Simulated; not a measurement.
# V2F6K2, PBE with on-site exact exchange: a self-consistent calculation at fixed positions

Program: an electronic-structure code (development build), plane waves with its own PAW datasets. The cell is strained, with displaced atoms. It was generated, and needn't be a real material.

## Input

Lengths are in Å, energies in eV and positions fractional. Keys for the starting density, mixing and convergence are left out.

```yaml
crystal:
  lattice:
    - [8.487619, -0.050855, 0.019353]
    - [-0.025427, 4.146158, -0.01329]
    - [0.009677, -0.01329, 4.197038]
  symmetry: { detect: false, time_reversal: true }
  atoms:
    - { symbol: V, position: [0.253092, 0.513893, 0.46576], spin: 2.0 }
    - { symbol: V, position: [0.738561, 0.474849, 0.466581], spin: 2.0 }
    - { symbol: F, position: [0.246099, 0.539691, 0.97035] }
    - { symbol: F, position: [0.740268, 0.521687, 0.049022] }
    - { symbol: F, position: [0.009547, 0.474716, 0.514519] }
    - { symbol: F, position: [0.495199, 0.508737, 0.504613] }
    - { symbol: F, position: [0.245994, 0.021907, 0.529879] }
    - { symbol: F, position: [0.724282, 0.973099, 0.485298] }
    - { symbol: K, position: [0.993149, 0.982771, 0.97063] }
    - { symbol: K, position: [0.509266, 0.965144, 0.000533] }
kpoints:
  mp_grid: { grid: [2, 4, 4], shift: [0.0, 0.5, 0.0] }
magnetization:
  spin_polarized: true
scf:
  occupations: { method: fermi_dirac, width: 0.1103 }
  lower_state_search: standard
hamiltonian:
  pseudopotentials: { kind: paw }
  xc: pbe
  hubbard:
    projectors: all-electron-ortho-atomic
    sites: [{ species: V, l: d, exx: { coeff: 0.25 } }]
basis:
  ecutwfc: 420
```

## Result

- Free energy: -13752.7143 eV per cell, -1375.2714 eV per atom (its zero depends on the PAW datasets)
- Energy extrapolated to zero smearing: -13752.7142 eV per cell
- Valence electrons: 86
- k-points at the start of the run: 16
- Spin: collinear
- Total spin moment of the cell: about 0.0 μB

Electrons near each atom are the smooth valence density's integral over a sphere (radii in Å: V 1.40, F 0.96, K 1.40). The spheres may overlap, only waves up to 11 Å⁻¹ are summed, and the values aren't ionic charges. The spin moments are the program's own, from other spheres that don't overlap.

| Atom | Electrons | Spin moment, μB |
|---|---|---|
| V 1 | 12.21 | 2.23 |
| V 2 | 12.59 | -1.93 |
| F 3 | 6.74 | 0.03 |
| F 4 | 6.81 | -0.04 |
| F 5 | 6.72 | 0.01 |
| F 6 | 6.75 | 0.00 |
| F 7 | 6.74 | 0.02 |
| F 8 | 6.75 | -0.03 |
| K 9 | 7.82 | 0.00 |
| K 10 | 7.84 | 0.00 |

Long-wave Fourier components of the smooth valence density, as its integral over the cell times exp(-iG·r), in electrons:

| h k l | d, Å | Re | Im |
|---|---|---|---|
| 1 0 0 | 8.487 | -2.28 | 0.01 |
| 2 0 0 | 4.244 | -19.4 | -5.03 |
| 0 0 1 | 4.197 | -19.6 | -2.44 |
| 0 1 0 | 4.146 | -19.5 | 3.33 |
| 1 0 1 | 3.769 | 6.01 | 2.91 |
| 1 0 -1 | 3.755 | -3.22 | -1.00 |
| 1 -1 0 | 3.743 | -0.56 | 3.08 |
| 1 1 0 | 3.708 | 1.41 | -1.04 |
| 2 0 1 | 2.991 | 14.7 | 7.33 |
| 2 -1 0 | 2.984 | 15.4 | 0.55 |
| 2 0 -1 | 2.977 | 15.6 | -3.05 |
| 0 1 -1 | 2.959 | 15.5 | -0.29 |
| 2 1 0 | 2.948 | 15.5 | -0.64 |
| 0 1 1 | 2.940 | 15.5 | 9.51 |

This state isn't known to be the ground state.
